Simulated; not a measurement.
# Ga9Os3Tm3, PBE: a self-consistent calculation at fixed positions

Program: an electronic-structure code (development build), plane waves with its own PAW datasets. The cell is a known structure type with other elements put in, at an estimated volume. It was generated, and needn't be a real material.

## Input

Lengths are in Å, energies in eV and positions fractional. Keys for the starting density, mixing and convergence are left out.

```yaml
crystal:
  lattice:
    - [6.395119, 0.0, 0.0]
    - [0.0, 6.395119, 0.0]
    - [0.0, 0.0, 6.395119]
  atoms:
    - { symbol: Ga, position: [0.5, 0.5, 0.5] }
    - { symbol: Ga, position: [0.2113, 0.2113, 0.2113] }
    - { symbol: Ga, position: [0.7887, 0.2113, 0.2113] }
    - { symbol: Ga, position: [0.7887, 0.7887, 0.2113] }
    - { symbol: Ga, position: [0.2113, 0.7887, 0.2113] }
    - { symbol: Ga, position: [0.2113, 0.7887, 0.7887] }
    - { symbol: Ga, position: [0.7887, 0.7887, 0.7887] }
    - { symbol: Ga, position: [0.7887, 0.2113, 0.7887] }
    - { symbol: Ga, position: [0.2113, 0.2113, 0.7887] }
    - { symbol: Os, position: [0.5, 0.0, 0.0] }
    - { symbol: Os, position: [0.0, 0.5, 0.0] }
    - { symbol: Os, position: [0.0, 0.0, 0.5] }
    - { symbol: Tm, position: [0.0, 0.5, 0.5] }
    - { symbol: Tm, position: [0.5, 0.0, 0.5] }
    - { symbol: Tm, position: [0.5, 0.5, 0.0] }
kpoints:
  mp_grid: { grid: [3, 3, 3], shift: [0.5, 0.5, 0.5] }
magnetization:
  spin_polarized: false
scf:
  occupations: { method: fermi_dirac, width: 0.1378 }
  lower_state_search: "off"
hamiltonian:
  pseudopotentials: { kind: paw }
  xc: pbe
basis:
  ecutwfc: 420
```

## Result

- Free energy: -106941.6769 eV per cell, -7129.4451 eV per atom (its zero depends on the PAW datasets)
- Energy extrapolated to zero smearing: -106940.7782 eV per cell
- Valence electrons: 234
- k-points at the start of the run: 4
- Spin: not polarised

Electrons near each atom are the smooth valence density's integral over a sphere (radii in Å: Ga 1.40, Os 1.40, Tm 1.40). The spheres may overlap, only waves up to 11 Å⁻¹ are summed, and the values aren't ionic charges.

| Atom | Electrons |
|---|---|
| Ga 1 | 11.86 |
| Ga 2 | 12.26 |
| Ga 3 | 12.26 |
| Ga 4 | 12.26 |
| Ga 5 | 12.26 |
| Ga 6 | 12.26 |
| Ga 7 | 12.26 |
| Ga 8 | 12.26 |
| Ga 9 | 12.26 |
| Os 10 | 14.93 |
| Os 11 | 14.93 |
| Os 12 | 14.93 |
| Tm 13 | 20.96 |
| Tm 14 | 20.96 |
| Tm 15 | 20.96 |

Long-wave Fourier components of the smooth valence density, as its integral over the cell times exp(-iG·r), in electrons:

| h k l | d, Å | Re | Im |
|---|---|---|---|
| 0 0 1 | 6.395 | 4.21 | 0.00 |
| 0 1 0 | 6.395 | 4.21 | 0.00 |
| 1 0 0 | 6.395 | 4.21 | 0.00 |
| 0 1 1 | 4.522 | -15.6 | 0.00 |
| 0 1 -1 | 4.522 | -15.6 | 0.00 |
| 1 0 1 | 4.522 | -15.6 | 0.00 |
| 1 0 -1 | 4.522 | -15.6 | 0.00 |
| 1 1 0 | 4.522 | -15.6 | 0.00 |
| 1 -1 0 | 4.522 | -15.6 | 0.00 |
| 1 1 1 | 3.692 | 10.8 | 0.00 |
| 1 1 -1 | 3.692 | 10.8 | 0.00 |
| 1 -1 1 | 3.692 | 10.8 | 0.00 |
| 1 -1 -1 | 3.692 | 10.8 | 0.00 |
| 0 0 2 | 3.198 | 21.0 | 0.00 |

This state isn't known to be the ground state.
